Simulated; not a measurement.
# Zn2Cd6, r2SCAN: a self-consistent calculation at fixed positions

Program: an electronic-structure code (development build), plane waves with its own PAW datasets. The cell is a known structure type with other elements put in, then strained and with its atoms displaced. It was generated, and needn't be a real material.

## Input

Lengths are in Å, energies in eV and positions fractional. Keys for the starting density, mixing and convergence are left out.

```yaml
crystal:
  lattice:
    - [6.014286, -0.179249, 0.169446]
    - [-3.162377, 5.604087, -0.021293]
    - [0.137136, 0.059277, 5.040733]
  atoms:
    - { symbol: Zn, position: [0.399108, 0.668296, 0.289768] }
    - { symbol: Zn, position: [0.673363, 0.302322, 0.812005] }
    - { symbol: Cd, position: [0.902342, 0.698272, 0.239533] }
    - { symbol: Cd, position: [0.240448, 0.858681, 0.69032] }
    - { symbol: Cd, position: [0.248422, 0.082199, 0.253125] }
    - { symbol: Cd, position: [0.181001, 0.365074, 0.736655] }
    - { symbol: Cd, position: [0.717801, 0.078115, 0.27211] }
    - { symbol: Cd, position: [0.664175, 0.811371, 0.775513] }
kpoints:
  mp_grid: { grid: [4, 3, 4], shift: [0.5, 0.5, 0.0] }
magnetization:
  spin_polarized: false
scf:
  occupations: { method: fermi_dirac, width: 0.0207 }
  lower_state_search: "off"
hamiltonian:
  pseudopotentials: { kind: paw }
  xc: r2scan
basis:
  ecutwfc: 500
```

## Result

- Free energy: -56257.2326 eV per cell, -7032.1541 eV per atom (its zero depends on the PAW datasets)
- Energy extrapolated to zero smearing: -56257.2298 eV per cell
- Valence electrons: 144
- k-points at the start of the run: 24
- Spin: not polarised

Electrons near each atom are the smooth valence density's integral over a sphere (radii in Å: Zn 1.40, Cd 1.40). The spheres may overlap, only waves up to 11 Å⁻¹ are summed, and the values aren't ionic charges.

| Atom | Electrons |
|---|---|
| Zn 1 | 11.35 |
| Zn 2 | 11.06 |
| Cd 3 | 18.94 |
| Cd 4 | 18.85 |
| Cd 5 | 19.02 |
| Cd 6 | 18.70 |
| Cd 7 | 18.88 |
| Cd 8 | 18.79 |

Long-wave Fourier components of the smooth valence density, as its integral over the cell times exp(-iG·r), in electrons:

| h k l | d, Å | Re | Im |
|---|---|---|---|
| 0 1 0 | 5.506 | 22.5 | 15.6 |
| 1 -1 0 | 5.404 | -1.32 | 2.55 |
| 1 0 0 | 5.143 | -3.07 | -5.39 |
| 0 0 1 | 5.034 | -5.16 | -1.70 |
| 0 1 1 | 3.764 | -1.85 | -20.0 |
| 1 -1 1 | 3.755 | -12.9 | -5.19 |
| 1 0 1 | 3.711 | 9.56 | 5.42 |
| 0 1 -1 | 3.668 | -6.55 | 11.0 |
| 1 -1 -1 | 3.615 | 21.2 | -0.15 |
| 1 0 -1 | 3.494 | -10.5 | 18.3 |
| 1 -2 0 | 3.217 | -12.6 | -14.2 |
| 1 1 0 | 3.052 | -13.0 | 0.84 |
| 2 -1 0 | 3.000 | -5.16 | -23.2 |
| 0 2 0 | 2.753 | -20.2 | 2.90 |

This state isn't known to be the ground state.
